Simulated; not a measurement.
# Br3PbCs, HSE06: a self-consistent calculation at fixed positions

Program: an electronic-structure code (development build), plane waves with its own PAW datasets. The cell is strained, with displaced atoms. It was generated, and needn't be a real material.

## Input

Lengths are in Å, energies in eV and positions fractional. Keys for the starting density, mixing and convergence are left out.

```yaml
crystal:
  lattice:
    - [5.923095, 0.049112, 0.051895]
    - [0.049112, 5.879534, -0.014433]
    - [0.051895, -0.014433, 5.830998]
  atoms:
    - { symbol: Br, position: [0.925018, 0.525363, 0.463916] }
    - { symbol: Br, position: [0.532696, 0.018764, 0.496206] }
    - { symbol: Br, position: [0.476972, 0.470971, 0.002987] }
    - { symbol: Pb, position: [0.516533, 0.465364, 0.566554] }
    - { symbol: Cs, position: [0.026182, 0.992664, 0.051459] }
kpoints:
  mp_grid: { grid: [2, 2, 2], shift: [0, 0, 0] }
magnetization:
  spin_polarized: false
scf:
  occupations: { method: fermi_dirac }
hamiltonian:
  pseudopotentials: { kind: paw }
  xc: hse06
basis:
  ecutwfc: 420
```

## Result

The hybrid ran on the mesh above. Its free energy and density were then corrected to a 3×3×3 mesh, by adding the change that a PBE run showed between the two meshes.

- Free energy: -25946.7451 eV per cell, -5189.3490 eV per atom (its zero depends on the PAW datasets)
- Valence electrons: 44
- k-points at the start of the run: 8
- Spin: not polarised

Electrons near each atom are the smooth valence density's integral over a sphere (radii in Å: Br 1.40, Pb 1.40, Cs 1.40). The spheres may overlap, only waves up to 11 Å⁻¹ are summed, and the values aren't ionic charges.

| Atom | Electrons |
|---|---|
| Br 1 | 6.18 |
| Br 2 | 6.14 |
| Br 3 | 6.17 |
| Pb 4 | 12.07 |
| Cs 5 | 6.67 |

Long-wave Fourier components of the smooth valence density, as its integral over the cell times exp(-iG·r), in electrons:

| h k l | d, Å | Re | Im |
|---|---|---|---|
| 1 0 0 | 5.922 | -11.2 | 3.02 |
| 0 1 0 | 5.879 | -10.3 | -2.95 |
| 0 0 1 | 5.830 | -9.92 | 1.04 |
| 1 1 0 | 4.207 | 10.2 | 2.08 |
| 1 0 1 | 4.192 | 9.30 | -11.4 |
| 0 1 -1 | 4.150 | 7.64 | 5.52 |
| 1 -1 0 | 4.138 | 10.3 | -6.41 |
| 0 1 1 | 4.129 | 9.64 | -3.26 |
| 1 0 -1 | 4.118 | 9.45 | 0.94 |
| 1 1 1 | 3.426 | 5.26 | 2.73 |
| 1 -1 1 | 3.400 | 6.37 | 5.93 |
| 1 1 -1 | 3.397 | 6.67 | -3.20 |
| 1 -1 -1 | 3.349 | 5.53 | 0.48 |
| 2 0 0 | 2.961 | 16.9 | -0.34 |

This state isn't known to be the ground state.
